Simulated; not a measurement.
# Co2CaF8Hf, r2SCAN: a self-consistent calculation at fixed positions

Program: an electronic-structure code (development build), plane waves with its own PAW datasets. The cell is a known structure type with other elements put in, then strained and with its atoms displaced. It was generated, and needn't be a real material.

## Input

Lengths are in Å, energies in eV and positions fractional. Keys for the starting density, mixing and convergence are left out.

```yaml
crystal:
  lattice:
    - [0.075946, 5.183166, -0.040422]
    - [5.130589, 0.075946, 0.096792]
    - [2.503517, 2.671214, -5.241297]
  atoms:
    - { symbol: Co, position: [0.488814, 0.500914, 0.010886] }
    - { symbol: Ca, position: [0.003362, 0.989989, 0.996343] }
    - { symbol: F, position: [0.580787, 0.699765, 0.165318] }
    - { symbol: F, position: [0.289317, 0.730747, 0.828766] }
    - { symbol: F, position: [0.264955, 0.126643, 0.162476] }
    - { symbol: F, position: [0.8643, 0.440269, 0.81222] }
    - { symbol: F, position: [0.998623, 0.600465, 0.366976] }
    - { symbol: F, position: [0.396122, 0.367379, 0.654201] }
    - { symbol: F, position: [0.631553, 0.032292, 0.342092] }
    - { symbol: F, position: [0.955527, 0.984066, 0.640702] }
    - { symbol: Hf, position: [0.255129, 0.74785, 0.504784] }
    - { symbol: Co, position: [0.741926, 0.228555, 0.513095] }
kpoints:
  mp_grid: { grid: [4, 4, 4], shift: [0.0, 0.0, 0.0] }
magnetization:
  spin_polarized: false
scf:
  occupations: { method: fermi_dirac }
  lower_state_search: "off"
hamiltonian:
  pseudopotentials: { kind: paw }
  xc: r2scan
basis:
  ecutwfc: 500
```

## Result

- Free energy: -34303.6283 eV per cell, -2858.6357 eV per atom (its zero depends on the PAW datasets)
- Energy extrapolated to zero smearing: -34303.4037 eV per cell
- Valence electrons: 126
- k-points at the start of the run: 36
- Spin: not polarised

Electrons near each atom are the smooth valence density's integral over a sphere (radii in Å: Co 1.39, Ca 1.40, F 0.96, Hf 1.40). The spheres may overlap, only waves up to 11 Å⁻¹ are summed, and the values aren't ionic charges.

| Atom | Electrons |
|---|---|
| Co 1 | 17.10 |
| Ca 2 | 8.58 |
| F 3 | 6.82 |
| F 4 | 6.82 |
| F 5 | 6.78 |
| F 6 | 6.79 |
| F 7 | 6.78 |
| F 8 | 6.81 |
| F 9 | 6.81 |
| F 10 | 6.83 |
| Hf 11 | 24.11 |
| Co 12 | 17.05 |

Long-wave Fourier components of the smooth valence density, as its integral over the cell times exp(-iG·r), in electrons:

| h k l | d, Å | Re | Im |
|---|---|---|---|
| 0 0 1 | 5.266 | -17.6 | 1.73 |
| 0 1 0 | 4.680 | -6.74 | 11.0 |
| 1 0 1 | 4.680 | -7.70 | 9.24 |
| 1 0 0 | 4.619 | -9.16 | -9.55 |
| 0 1 1 | 4.542 | -8.27 | -9.67 |
| 1 1 1 | 3.700 | -14.8 | 1.69 |
| 1 -1 0 | 3.591 | -13.3 | 1.31 |
| 1 1 0 | 3.050 | 44.8 | 3.73 |
| 1 -1 1 | 3.021 | 47.2 | -3.53 |
| 1 1 2 | 3.005 | 45.3 | -2.30 |
| 0 1 -1 | 2.950 | -13.8 | 4.39 |
| 1 0 2 | 2.929 | -11.2 | 3.73 |
| 1 -1 -1 | 2.915 | 45.3 | 0.90 |
| 1 0 -1 | 2.884 | -13.0 | -7.07 |

This state isn't known to be the ground state.
